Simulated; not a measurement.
# Ge2Zn2P4, PBE: a self-consistent calculation at fixed positions

Program: an electronic-structure code (development build), plane waves with its own PAW datasets. The cell is strained, with displaced atoms. It was generated, and needn't be a real material.

## Input

Lengths are in Å, energies in eV and positions fractional. Keys for the starting density, mixing and convergence are left out.

```yaml
crystal:
  lattice:
    - [0.003126, 5.617123, -0.027578]
    - [5.607855, 0.003126, 0.038751]
    - [2.767307, 2.837299, -5.632603]
  atoms:
    - { symbol: Ge, position: [0.507693, 0.480572, 0.013862] }
    - { symbol: Ge, position: [0.185561, 0.673949, 0.546342] }
    - { symbol: Zn, position: [0.984141, 0.033385, 0.013046] }
    - { symbol: Zn, position: [0.777577, 0.240077, 0.527951] }
    - { symbol: P, position: [0.384145, 0.321823, 0.721035] }
    - { symbol: P, position: [0.614857, 0.114685, 0.230049] }
    - { symbol: P, position: [0.896003, 0.82846, 0.747672] }
    - { symbol: P, position: [0.152006, 0.61898, 0.231211] }
kpoints:
  mp_grid: { grid: [4, 4, 3], shift: [0.5, 0.5, 0.0] }
magnetization:
  spin_polarized: false
scf:
  occupations: { method: fermi_dirac }
  lower_state_search: "off"
hamiltonian:
  pseudopotentials: { kind: paw }
  xc: pbe
basis:
  ecutwfc: 420
```

## Result

- Free energy: -18250.1555 eV per cell, -2281.2694 eV per atom (its zero depends on the PAW datasets)
- Energy extrapolated to zero smearing: -18250.1472 eV per cell
- Valence electrons: 72
- k-points at the start of the run: 24
- Spin: not polarised

Electrons near each atom are the smooth valence density's integral over a sphere (radii in Å: Ge 1.40, Zn 1.40, P 1.39). The spheres may overlap, only waves up to 11 Å⁻¹ are summed, and the values aren't ionic charges.

| Atom | Electrons |
|---|---|
| Ge 1 | 13.02 |
| Ge 2 | 13.11 |
| Zn 3 | 11.44 |
| Zn 4 | 11.31 |
| P 5 | 4.52 |
| P 6 | 4.55 |
| P 7 | 4.73 |
| P 8 | 4.53 |

Long-wave Fourier components of the smooth valence density, as its integral over the cell times exp(-iG·r), in electrons:

| h k l | d, Å | Re | Im |
|---|---|---|---|
| 0 0 1 | 5.638 | 0.79 | 3.36 |
| 0 1 0 | 5.048 | -6.31 | -3.36 |
| 1 0 1 | 5.047 | -6.31 | 5.05 |
| 1 0 0 | 5.008 | 4.38 | 0.11 |
| 0 1 1 | 4.994 | 1.69 | -4.22 |
| 1 1 1 | 3.971 | 2.32 | -6.43 |
| 1 -1 0 | 3.966 | -0.73 | 2.40 |
| 1 -1 1 | 3.269 | 37.0 | 0.65 |
| 1 1 0 | 3.251 | 32.9 | 14.8 |
| 1 1 2 | 3.242 | 38.4 | -12.0 |
| 1 -1 -1 | 3.219 | 33.5 | -3.64 |
| 0 1 -1 | 3.142 | 3.95 | -1.67 |
| 1 0 2 | 3.138 | 1.33 | 0.35 |
| 1 0 -1 | 3.110 | -7.23 | -0.15 |

This state isn't known to be the ground state.
